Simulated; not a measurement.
# Pt3Sn3Yb3, r2SCAN: a self-consistent calculation at fixed positions

Program: an electronic-structure code (development build), plane waves with its own PAW datasets. The cell is a known structure type with other elements put in, at an estimated volume. It was generated, and needn't be a real material.

## Input

Lengths are in Å, energies in eV and positions fractional. Keys for the starting density, mixing and convergence are left out.

```yaml
crystal:
  lattice:
    - [2.336189, 4.046395, 0.0]
    - [-2.336189, 4.046395, 0.0]
    - [0.0, 0.0, 10.601581]
  atoms:
    - { symbol: Pt, position: [0.3333, 0.3334, 0.1849] }
    - { symbol: Pt, position: [0.3334, 0.3333, 0.8151] }
    - { symbol: Sn, position: [0.3333, 0.3334, 0.5] }
    - { symbol: Yb, position: [0.0, 0.0, 0.33333] }
    - { symbol: Yb, position: [0.0, 0.0, 0.66667] }
    - { symbol: Yb, position: [0.0, 0.0, 0.0] }
    - { symbol: Pt, position: [0.6667, 0.6666, 0.5] }
    - { symbol: Sn, position: [0.6667, 0.6666, 0.14605] }
    - { symbol: Sn, position: [0.6666, 0.6667, 0.85395] }
kpoints:
  mp_grid: { grid: [5, 5, 2], shift: [0.0, 0.0, 0.0] }
magnetization:
  spin_polarized: false
scf:
  occupations: { method: fermi_dirac }
  lower_state_search: standard
hamiltonian:
  pseudopotentials: { kind: paw }
  xc: r2scan
basis:
  ecutwfc: 500
```

## Result

- Free energy: -97152.7558 eV per cell, -10794.7506 eV per atom (its zero depends on the PAW datasets)
- Energy extrapolated to zero smearing: -97152.5427 eV per cell
- Valence electrons: 168
- k-points at the start of the run: 26
- Spin: not polarised

Electrons near each atom are the smooth valence density's integral over a sphere (radii in Å: Pt 1.40, Sn 1.40, Yb 1.40). The spheres may overlap, only waves up to 11 Å⁻¹ are summed, and the values aren't ionic charges.

| Atom | Electrons |
|---|---|
| Pt 1 | 17.01 |
| Pt 2 | 17.01 |
| Sn 3 | 12.40 |
| Yb 4 | 22.00 |
| Yb 5 | 22.00 |
| Yb 6 | 22.04 |
| Pt 7 | 17.05 |
| Sn 8 | 12.42 |
| Sn 9 | 12.42 |

Long-wave Fourier components of the smooth valence density, as the integral over the cell of the density times exp(-iG·r), in electrons:

| h k l | d, Å | Re | Im |
|---|---|---|---|
| 0 0 1 | 10.602 | -0.66 | 0.00 |
| 0 0 2 | 5.301 | -0.14 | 0.00 |
| 0 1 0 | 4.046 | 21.4 | -3.00 |
| 1 0 0 | 4.046 | 21.4 | -3.00 |
| 1 1 0 | 4.046 | 21.4 | 3.00 |
| 0 1 1 | 3.780 | 0.28 | -1.69 |
| 0 1 -1 | 3.780 | 0.28 | -1.71 |
| 1 0 1 | 3.780 | 0.27 | -1.71 |
| 1 0 -1 | 3.780 | 0.27 | -1.69 |
| 1 1 1 | 3.780 | 0.27 | 1.70 |
| 1 1 -1 | 3.780 | 0.27 | 1.70 |
| 0 0 3 | 3.534 | -8.74 | 0.00 |
| 0 1 2 | 3.216 | 0.04 | 12.4 |
| 0 1 -2 | 3.216 | 0.04 | 12.4 |

This state isn't known to be the ground state.
